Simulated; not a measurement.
# SrTe4Ag2Cs2, a composed functional: a self-consistent calculation at fixed positions

Program: an electronic-structure code (development build), plane waves with its own PAW datasets. The cell is a known structure type with other elements put in, at an estimated volume. It was generated, and needn't be a real material.

## Input

Lengths are in Å, energies in eV and positions fractional. Keys for the starting density, mixing and convergence are left out.

```yaml
crystal:
  lattice:
    - [6.694764, 0.0, 0.0]
    - [3.347382, -7.799585, 0.0]
    - [0.0, 0.0, -6.705051]
  atoms:
    - { symbol: Sr, position: [0.0, 0.0, 0.0] }
    - { symbol: Te, position: [0.13618, 0.21242, 0.24098] }
    - { symbol: Te, position: [0.86382, 0.78758, 0.24098] }
    - { symbol: Te, position: [0.3486, 0.78758, 0.75902] }
    - { symbol: Te, position: [0.6514, 0.21242, 0.75902] }
    - { symbol: Ag, position: [0.0, 0.0, 0.5] }
    - { symbol: Ag, position: [0.5, 0.0, 0.0] }
    - { symbol: Cs, position: [0.5, 0.5, 0.2603] }
    - { symbol: Cs, position: [0.0, 0.5, 0.7397] }
kpoints:
  mp_grid: { grid: [2, 1, 2], shift: [0, 0, 0] }
magnetization:
  spin_polarized: false
scf:
  occupations: { method: fermi_dirac }
hamiltonian:
  pseudopotentials: { kind: paw }
  xc: { preset: r2scan0, exx: 0.074 }
basis:
  ecutwfc: 500
```

## Result

The hybrid ran on the mesh above. Its free energy and density were then corrected to a 3×3×3 mesh, by adding the change that an r2SCAN run showed between the two meshes.

- Free energy: -58119.4103 eV per cell, -6457.7123 eV per atom (its zero depends on the PAW datasets)
- Valence electrons: 130
- k-points at the start of the run: 4
- Spin: not polarised

Electrons near each atom are the smooth valence density's integral over a sphere (radii in Å: Sr 1.40, Te 1.40, Ag 1.40, Cs 1.40). The spheres may overlap, only waves up to 11 Å⁻¹ are summed, and the values aren't ionic charges.

| Atom | Electrons |
|---|---|
| Sr 1 | 8.35 |
| Te 2 | 14.15 |
| Te 3 | 14.15 |
| Te 4 | 14.15 |
| Te 5 | 14.15 |
| Ag 6 | 17.97 |
| Ag 7 | 17.98 |
| Cs 8 | 6.68 |
| Cs 9 | 6.68 |

Long-wave Fourier components of the smooth valence density, as its integral over the cell times exp(-iG·r), in electrons:

| h k l | d, Å | Re | Im |
|---|---|---|---|
| 0 1 0 | 7.800 | 43.1 | 0.00 |
| 0 0 1 | 6.705 | 10.5 | 0.00 |
| 1 0 0 | 6.152 | 9.99 | 0.00 |
| 1 1 0 | 6.152 | 10.0 | 0.00 |
| 0 1 1 | 5.085 | 8.68 | 0.00 |
| 0 1 -1 | 5.085 | 8.68 | 0.00 |
| 1 0 1 | 4.533 | -24.3 | -20.2 |
| 1 0 -1 | 4.533 | -24.3 | 20.2 |
| 1 1 1 | 4.533 | -24.3 | 20.2 |
| 1 1 -1 | 4.533 | -24.3 | -20.2 |
| 1 2 0 | 4.107 | 5.36 | 0.00 |
| 1 -1 0 | 4.107 | 5.35 | 0.00 |
| 0 2 0 | 3.900 | 3.65 | 0.00 |
| 1 2 1 | 3.502 | -22.5 | 46.4 |

This state isn't known to be the ground state.
